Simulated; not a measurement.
# TeSi, PBE: a self-consistent calculation at fixed positions

Program: an electronic-structure code (development build), plane waves with its own PAW datasets. The cell is a known structure type with other elements put in, then strained and with its atoms displaced. It was generated, and needn't be a real material.

## Input

Lengths are in Å, energies in eV and positions fractional. Keys for the starting density, mixing and convergence are left out.

```yaml
crystal:
  lattice:
    - [-0.00243, 2.985919, 3.023933]
    - [3.041286, 0.027224, 2.994279]
    - [3.03836, 2.953338, 0.030151]
  atoms:
    - { symbol: Te, position: [0.500252, 0.491399, 0.515522] }
    - { symbol: Si, position: [0.954887, 0.013995, 0.058638] }
kpoints:
  mp_grid: { grid: [5, 5, 5], shift: [0.0, 0.0, 0.5] }
magnetization:
  spin_polarized: false
scf:
  occupations: { method: fermi_dirac }
  lower_state_search: "off"
hamiltonian:
  pseudopotentials: { kind: paw }
  xc: pbe
basis:
  ecutwfc: 420
```

## Result

- Free energy: -7615.3014 eV per cell, -3807.6507 eV per atom (its zero depends on the PAW datasets)
- Energy extrapolated to zero smearing: -7615.2978 eV per cell
- Valence electrons: 20
- k-points at the start of the run: 63
- Spin: not polarised

Electrons near each atom are the smooth valence density's integral over a sphere (radii in Å: Te 1.40, Si 1.40). The spheres may overlap, only waves up to 11 Å⁻¹ are summed, and the values aren't ionic charges.

| Atom | Electrons |
|---|---|
| Te 1 | 14.04 |
| Si 2 | 2.84 |

Long-wave Fourier components of the smooth valence density, as its integral over the cell times exp(-iG·r), in electrons:

| h k l | d, Å | Re | Im |
|---|---|---|---|
| 1 0 0 | 3.485 | -9.16 | 0.42 |
| 1 1 1 | 3.482 | -9.11 | 0.23 |
| 0 1 0 | 3.439 | -9.03 | -0.68 |
| 0 0 1 | 3.434 | -9.09 | 0.51 |
| 0 1 1 | 3.041 | 10.4 | -0.84 |
| 1 1 0 | 2.994 | 10.3 | 0.67 |
| 1 0 1 | 2.956 | 10.1 | -1.00 |
| 1 2 1 | 2.134 | 6.64 | 0.03 |
| 1 0 -1 | 2.133 | 6.57 | 0.69 |
| 2 1 1 | 2.125 | 6.58 | -0.29 |
| 1 -1 0 | 2.121 | 6.56 | -0.33 |
| 1 1 2 | 2.118 | 6.46 | -0.96 |
| 0 1 -1 | 2.082 | 6.29 | 0.97 |
| 1 -1 -1 | 1.831 | -5.30 | -0.31 |

This state isn't known to be the ground state.
